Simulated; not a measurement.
# Bi4Pt6S4, PBE: a self-consistent calculation at fixed positions

Program: an electronic-structure code (development build), plane waves with its own PAW datasets. The cell matches entry 7128637 of the Crystallography Open Database, at 1.036 times its volume per atom.

## Input

Lengths are in Å, energies in eV and positions fractional. Keys for the starting density, mixing and convergence are left out.

```yaml
crystal:
  lattice:
    - [-4.25588, 4.25588, 4.25588]
    - [4.25588, -4.25588, 4.25588]
    - [4.25588, 4.25588, -4.25588]
  atoms:
    - { symbol: Bi, position: [0.5, 0.0, 0.4864] }
    - { symbol: Bi, position: [0.0136, 0.0136, 0.0136] }
    - { symbol: Bi, position: [0.0, 0.4864, 0.5] }
    - { symbol: Bi, position: [0.4864, 0.5, 0.0] }
    - { symbol: Pt, position: [0.25, 0.5367, 0.2867] }
    - { symbol: Pt, position: [0.75, 0.9633, 0.2133] }
    - { symbol: Pt, position: [0.2867, 0.25, 0.5367] }
    - { symbol: Pt, position: [0.2133, 0.75, 0.9633] }
    - { symbol: Pt, position: [0.5367, 0.2867, 0.25] }
    - { symbol: Pt, position: [0.9633, 0.2133, 0.75] }
    - { symbol: S, position: [0.9484, 0.5, 0.0] }
    - { symbol: S, position: [0.0, 0.9484, 0.5] }
    - { symbol: S, position: [0.5516, 0.5516, 0.5516] }
    - { symbol: S, position: [0.5, 0.0, 0.9484] }
kpoints:
  mp_grid: { grid: [3, 3, 3], shift: [0.5, 0.5, 0.5] }
magnetization:
  spin_polarized: false
scf:
  occupations: { method: fermi_dirac }
  lower_state_search: "off"
hamiltonian:
  pseudopotentials: { kind: paw }
  xc: pbe
basis:
  ecutwfc: 420
```

## Result

- Free energy: -128337.2690 eV per cell, -9166.9478 eV per atom (its zero depends on the PAW datasets)
- Energy extrapolated to zero smearing: -128337.2076 eV per cell
- Valence electrons: 192
- k-points at the start of the run: 4
- Spin: not polarised

Electrons near each atom are the smooth valence density's integral over a sphere (radii in Å: Bi 1.40, Pt 1.40, S 1.32). The spheres may overlap, only waves up to 11 Å⁻¹ are summed, and the values aren't ionic charges.

| Atom | Electrons |
|---|---|
| Bi 1 | 12.75 |
| Bi 2 | 12.75 |
| Bi 3 | 12.75 |
| Bi 4 | 12.75 |
| Pt 5 | 17.07 |
| Pt 6 | 17.07 |
| Pt 7 | 17.07 |
| Pt 8 | 17.07 |
| Pt 9 | 17.07 |
| Pt 10 | 17.07 |
| S 11 | 5.48 |
| S 12 | 5.48 |
| S 13 | 5.48 |
| S 14 | 5.48 |

Long-wave Fourier components of the smooth valence density, as its integral over the cell times exp(-iG·r), in electrons:

| h k l | d, Å | Re | Im |
|---|---|---|---|
| 0 0 1 | 6.019 | 0.00 | -22.4 |
| 0 1 0 | 6.019 | 0.00 | -22.4 |
| 0 1 -1 | 6.019 | 0.00 | 22.4 |
| 1 0 0 | 6.019 | 0.00 | -22.4 |
| 1 0 -1 | 6.019 | 0.00 | -22.4 |
| 1 -1 0 | 6.019 | 0.00 | 22.4 |
| 1 1 -1 | 4.256 | 2.16 | 0.00 |
| 1 -1 1 | 4.256 | 2.16 | 0.00 |
| 1 -1 -1 | 4.256 | 2.16 | 0.00 |
| 0 1 1 | 3.475 | 10.2 | 26.0 |
| 0 1 -2 | 3.475 | 10.2 | 26.0 |
| 1 0 1 | 3.475 | 10.2 | 26.0 |
| 1 0 -2 | 3.475 | -10.2 | -26.0 |
| 1 -2 0 | 3.475 | 10.2 | 26.0 |

This state isn't known to be the ground state.
